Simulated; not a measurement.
# TbIrO6Ba2, PBE: a self-consistent calculation at fixed positions

Program: an electronic-structure code (development build), plane waves with its own PAW datasets. The cell is a slab in vacuum. It was generated, and needn't be a real material.

## Input

Lengths are in Å, energies in eV and positions fractional. Keys for the starting density, mixing and convergence are left out.

```yaml
crystal:
  lattice:
    - [5.85491, 0.0, 0.0]
    - [2.989182, -5.163813, 0.0]
    - [0.0, 0.0, 17.810489]
  atoms:
    - { symbol: Tb, position: [0.682765, 0.716082, 0.17094], spin: 6.0 }
    - { symbol: Ir, position: [0.033489, 0.031665, 0.033349], spin: 1.0 }
    - { symbol: O, position: [0.503646, 0.545757, 0.247941], spin: 0.0 }
    - { symbol: O, position: [0.358386, 0.888991, 0.10078], spin: 0.0 }
    - { symbol: O, position: [0.858583, 0.895796, 0.100432], spin: 0.0 }
    - { symbol: O, position: [0.044011, 0.538634, 0.24895], spin: 0.0 }
    - { symbol: O, position: [0.863532, 0.372631, 0.101846], spin: 0.0 }
    - { symbol: O, position: [0.491702, 0.076036, 0.249497], spin: 0.0 }
    - { symbol: Ba, position: [0.361282, 0.384766, 0.103639], spin: 0.0 }
    - { symbol: Ba, position: [0.00389, 0.060372, 0.240301], spin: 0.0 }
kpoints:
  mp_grid: { grid: [4, 4, 1], shift: [0.5, 0.0, 0.0] }
magnetization:
  spin_polarized: true
scf:
  occupations: { method: fermi_dirac, width: 0.0149 }
hamiltonian:
  pseudopotentials: { kind: paw }
  xc: pbe
basis:
  ecutwfc: 420
```

## Result

- Free energy: -37181.2343 eV per cell, -3718.1234 eV per atom (its zero depends on the PAW datasets)
- Energy extrapolated to zero smearing: -37181.2324 eV per cell
- Valence electrons: 92
- k-points at the start of the run: 8
- Spin: collinear
- Total spin moment of the cell: about 6.0 μB

Electrons near each atom are the smooth valence density's integral over a sphere (radii in Å: Tb 1.40, Ir 1.40, O 0.95, Ba 1.40). The spheres may overlap, only waves up to 11 Å⁻¹ are summed, and the values aren't ionic charges. The spin moments are the program's own, from other spheres that don't overlap.

| Atom | Electrons | Spin moment, μB |
|---|---|---|
| Tb 1 | 17.05 | 6.03 |
| Ir 2 | 15.79 | 0.32 |
| O 3 | 5.42 | -0.23 |
| O 4 | 5.63 | 0.05 |
| O 5 | 5.61 | 0.03 |
| O 6 | 5.39 | -0.38 |
| O 7 | 5.58 | 0.08 |
| O 8 | 5.39 | -0.41 |
| Ba 9 | 7.34 | 0.01 |
| Ba 10 | 7.32 | 0.01 |

Long-wave Fourier components of the smooth valence density, as the integral over the cell of the density times exp(-iG·r), in electrons:

| h k l | d, Å | Re | Im |
|---|---|---|---|
| 0 0 1 | 17.811 | 47.9 | -63.9 |
| 0 0 2 | 8.905 | -14.0 | -47.5 |
| 0 0 3 | 5.937 | -14.3 | -5.85 |
| 0 1 0 | 5.164 | 10.3 | 8.99 |
| 1 1 0 | 5.119 | 2.18 | -12.9 |
| 1 0 0 | 5.067 | 7.27 | 8.57 |
| 0 1 1 | 4.960 | 21.6 | 3.58 |
| 0 1 -1 | 4.960 | 2.32 | 3.30 |
| 1 1 1 | 4.920 | -0.28 | -2.62 |
| 1 1 -1 | 4.920 | 14.9 | -15.9 |
| 1 0 1 | 4.874 | 19.4 | 5.97 |
| 1 0 -1 | 4.874 | 0.92 | 0.84 |
| 0 1 2 | 4.467 | 23.4 | -11.6 |
| 0 1 -2 | 4.467 | 4.33 | -4.91 |

A later search on this cell and these settings reached a state 1.0 meV per atom lower, so the state above isn't the ground state. An open f shell has many self-consistent states, and a run often ends in a higher one.
